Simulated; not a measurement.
# Mn2Se2, a composed functional: a self-consistent calculation at fixed positions

Program: an electronic-structure code (development build), plane waves with its own PAW datasets. The cell is a known structure type with other elements put in, at an estimated volume. It was generated, and needn't be a real material.

## Input

Lengths are in Å, energies in eV and positions fractional. Keys for the starting density, mixing and convergence are left out.

```yaml
crystal:
  lattice:
    - [3.73389629, 0.0, 0.0]
    - [-1.86694814, 3.23364979, 0.0]
    - [0.0, 0.0, 6.10609037]
  atoms:
    - { symbol: Mn, position: [0.0, 0.0, 0.0], spin: 4.5 }
    - { symbol: Mn, position: [0.0, 0.0, 0.5], spin: 4.5 }
    - { symbol: Se, position: [0.33333, 0.66667, 0.25] }
    - { symbol: Se, position: [0.66666, 0.33333, 0.75] }
kpoints:
  mp_grid: { grid: [6, 6, 3], shift: [0, 0, 0] }
magnetization:
  spin_polarized: true
scf:
  occupations: { method: fermi_dirac, width: 0.0557 }
hamiltonian:
  pseudopotentials: { kind: paw }
  xc:
    exchange: pbe
    correlation: pbe
    exx: { coeff: 0.231, omega: 0.109 }
basis:
  ecutwfc: 420
```

## Result

- Free energy: -18740.8402 eV per cell, -4685.2100 eV per atom (its zero depends on the PAW datasets)
- Energy extrapolated to zero smearing: -18740.8402 eV per cell
- Valence electrons: 62
- k-points at the start of the run: 14
- Spin: collinear
- Total spin moment of the cell: about 0.0 μB

Electrons near each atom are the smooth valence density's integral over a sphere (radii in Å: Mn 1.40, Se 1.40). The spheres may overlap, only waves up to 11 Å⁻¹ are summed, and the values aren't ionic charges. The spin moments are the program's own, from other spheres that don't overlap.

| Atom | Electrons | Spin moment, μB |
|---|---|---|
| Mn 1 | 14.06 | -4.35 |
| Mn 2 | 14.06 | 4.35 |
| Se 3 | 15.32 | 0.00 |
| Se 4 | 15.32 | 0.00 |

Long-wave Fourier components of the smooth valence density, as its integral over the cell times exp(-iG·r), in electrons:

| h k l | d, Å | Re | Im |
|---|---|---|---|
| 1 0 0 | 3.234 | 10.1 | 0.00 |
| 1 -1 0 | 3.234 | 10.1 | 0.00 |
| 0 1 0 | 3.234 | 10.1 | 0.00 |
| 0 0 2 | 3.053 | -1.30 | 0.00 |
| 1 0 1 | 2.858 | -18.3 | 0.00 |
| 1 0 -1 | 2.858 | 18.3 | 0.00 |
| 1 -1 1 | 2.858 | 18.3 | 0.00 |
| 1 -1 -1 | 2.858 | -18.3 | 0.00 |
| 0 1 1 | 2.858 | 18.3 | 0.00 |
| 0 1 -1 | 2.858 | -18.3 | 0.00 |
| 0 1 2 | 2.220 | 25.3 | 0.00 |
| 0 1 -2 | 2.220 | 25.3 | 0.00 |
| 1 0 2 | 2.220 | 25.3 | 0.00 |
| 1 0 -2 | 2.220 | 25.3 | 0.00 |

This state isn't known to be the ground state.
